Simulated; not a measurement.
# Ca2In4Se8, r2SCAN: a self-consistent calculation at fixed positions

Program: an electronic-structure code (development build), plane waves with its own PAW datasets. The cell is a known structure type with other elements put in, at an estimated volume. It was generated, and needn't be a real material.

## Input

Lengths are in Å, energies in eV and positions fractional. Keys for the starting density, mixing and convergence are left out.

```yaml
crystal:
  lattice:
    - [0.0, 5.606949, 5.606949]
    - [5.606949, 0.0, 5.606949]
    - [5.606949, 5.606949, 0.0]
  atoms:
    - { symbol: Ca, position: [0.0, 0.0, 0.0] }
    - { symbol: Ca, position: [0.25, 0.25, 0.25] }
    - { symbol: In, position: [0.625, 0.625, 0.625] }
    - { symbol: In, position: [0.125, 0.625, 0.625] }
    - { symbol: In, position: [0.625, 0.625, 0.125] }
    - { symbol: In, position: [0.625, 0.125, 0.625] }
    - { symbol: Se, position: [0.393, 0.393, 0.393] }
    - { symbol: Se, position: [0.429, 0.857, 0.857] }
    - { symbol: Se, position: [0.393, 0.393, 0.821] }
    - { symbol: Se, position: [0.857, 0.429, 0.857] }
    - { symbol: Se, position: [0.821, 0.393, 0.393] }
    - { symbol: Se, position: [0.857, 0.857, 0.857] }
    - { symbol: Se, position: [0.393, 0.821, 0.393] }
    - { symbol: Se, position: [0.857, 0.857, 0.429] }
kpoints:
  mp_grid: { grid: [3, 3, 3], shift: [0.0, 0.0, 0.0] }
magnetization:
  spin_polarized: false
scf:
  occupations: { method: fermi_dirac, width: 0.0782 }
  lower_state_search: "off"
hamiltonian:
  pseudopotentials: { kind: paw }
  xc: r2scan
basis:
  ecutwfc: 500
```

## Result

- Free energy: -69928.1709 eV per cell, -4994.8694 eV per atom (its zero depends on the PAW datasets)
- Energy extrapolated to zero smearing: -69928.1709 eV per cell
- Valence electrons: 200
- k-points at the start of the run: 4
- Spin: not polarised

Electrons near each atom are the smooth valence density's integral over a sphere (radii in Å: Ca 1.40, In 1.40, Se 1.40). The spheres may overlap, only waves up to 11 Å⁻¹ are summed, and the values aren't ionic charges.

| Atom | Electrons |
|---|---|
| Ca 1 | 8.46 |
| Ca 2 | 8.46 |
| In 3 | 11.59 |
| In 4 | 11.59 |
| In 5 | 11.59 |
| In 6 | 11.59 |
| Se 7 | 15.23 |
| Se 8 | 15.23 |
| Se 9 | 15.23 |
| Se 10 | 15.23 |
| Se 11 | 15.23 |
| Se 12 | 15.23 |
| Se 13 | 15.23 |
| Se 14 | 15.23 |

Long-wave Fourier components of the smooth valence density, as its integral over the cell times exp(-iG·r), in electrons:

| h k l | d, Å | Re | Im |
|---|---|---|---|
| 0 0 1 | 6.474 | -21.3 | 21.3 |
| 0 1 0 | 6.474 | -21.3 | 21.3 |
| 1 0 0 | 6.474 | -21.3 | 21.3 |
| 1 1 1 | 6.474 | -21.3 | -21.3 |
| 1 2 1 | 3.965 | 18.7 | 0.00 |
| 2 1 1 | 3.965 | 18.7 | 0.00 |
| 0 1 -1 | 3.965 | 18.7 | 0.00 |
| 1 0 -1 | 3.965 | 18.7 | 0.00 |
| 1 1 2 | 3.965 | 18.7 | 0.00 |
| 1 -1 0 | 3.965 | 18.7 | 0.00 |
| 0 1 2 | 3.381 | 13.8 | 13.8 |
| 0 2 1 | 3.381 | 13.8 | 13.8 |
| 1 0 2 | 3.381 | 13.8 | 13.8 |
| 1 1 -1 | 3.381 | 13.8 | -13.8 |

This state isn't known to be the ground state.
